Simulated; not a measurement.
# Cr2Sr2S4, PBE: a self-consistent calculation at fixed positions

Program: an electronic-structure code (development build), plane waves with its own PAW datasets. The cell is a known structure type with other elements put in, at an estimated volume. It was generated, and needn't be a real material.

## Input

Lengths are in Å, energies in eV and positions fractional. Keys for the starting density, mixing and convergence are left out.

```yaml
crystal:
  lattice:
    - [0.0, -1.92008142, 3.17571374]
    - [1.90846368, -7.17254259, 0.0]
    - [7.2162185, 0.0, 0.0]
  atoms:
    - { symbol: Cr, position: [0.0, 0.0, 0.0], spin: 3, spin_axis: [0.0, -0.5174, 0.85575] }
    - { symbol: Cr, position: [0.0, 0.5, 0.0], spin: 3, spin_axis: [0.0, -0.5174, 0.85575] }
    - { symbol: Sr, position: [0.5, 0.0, 0.5] }
    - { symbol: Sr, position: [0.5, 0.5, 0.5] }
    - { symbol: S, position: [0.264, 0.236, 0.792] }
    - { symbol: S, position: [0.264, 0.736, 0.792] }
    - { symbol: S, position: [0.736, 0.264, 0.208] }
    - { symbol: S, position: [0.736, 0.764, 0.208] }
kpoints:
  mp_grid: { grid: [6, 3, 3], shift: [0.0, 0.5, 0.5] }
magnetization:
  noncollinear: true
  spin_orbit: false
scf:
  occupations: { method: gaussian, width: 0.1268 }
hamiltonian:
  pseudopotentials: { kind: paw }
  xc: pbe
basis:
  ecutwfc: 420
```

## Result

The moments were held by a constraint that the input above leaves out: spin_locking {"lock_directions": true}.

- Free energy: -17460.6894 eV per cell, -2182.5862 eV per atom (its zero depends on the PAW datasets)
- Energy extrapolated to zero smearing: -17460.6535 eV per cell
- Valence electrons: 72
- k-points at the start of the run: 54 (the crystal's symmetry wasn't imposed)
- Spin: spinor wavefunctions
- Total spin moment of the cell: about (0.0, -3.9, 6.5) μB

Electrons near each atom are the smooth valence density's integral over a sphere (radii in Å: Cr 1.40, Sr 1.40, S 1.32). The spheres may overlap, only waves up to 11 Å⁻¹ are summed, and the values aren't ionic charges. The spin moments are the program's own, under a smooth weight round each atom that overlaps its neighbours', so an atom can show some of a neighbour's spin and they needn't add up to the total.

| Atom | Electrons | Spin moment (x, y, z), μB |
|---|---|---|
| Cr 1 | 12.99 | 0.00, -1.63, 2.70 |
| Cr 2 | 12.99 | 0.00, -1.63, 2.70 |
| Sr 3 | 8.13 | 0.00, -0.01, 0.01 |
| Sr 4 | 8.13 | 0.00, -0.01, 0.01 |
| S 5 | 5.41 | 0.00, -0.02, 0.04 |
| S 6 | 5.41 | 0.00, -0.02, 0.04 |
| S 7 | 5.41 | 0.00, -0.02, 0.04 |
| S 8 | 5.41 | 0.00, -0.02, 0.04 |

Long-wave Fourier components of the smooth valence density, as its integral over the cell times exp(-iG·r), in electrons:

| h k l | d, Å | Re | Im |
|---|---|---|---|
| 0 0 1 | 6.891 | 14.4 | 0.00 |
| 0 0 2 | 3.445 | 19.4 | 0.00 |
| 0 2 1 | 3.176 | 8.44 | 0.00 |
| 1 0 0 | 3.176 | 8.44 | 0.00 |
| 1 2 0 | 3.176 | 8.44 | 0.00 |
| 0 2 0 | 3.069 | 17.6 | 0.00 |
| 1 0 -1 | 3.069 | 17.6 | 0.00 |
| 1 2 1 | 3.069 | 17.6 | 0.00 |
| 0 2 2 | 2.729 | 34.2 | 0.00 |
| 1 0 1 | 2.729 | 34.2 | 0.00 |
| 1 2 -1 | 2.729 | 34.2 | 0.00 |
| 0 2 -1 | 2.537 | 6.22 | 0.00 |
| 1 0 -2 | 2.537 | 6.22 | 0.00 |
| 1 2 2 | 2.537 | 6.22 | 0.00 |
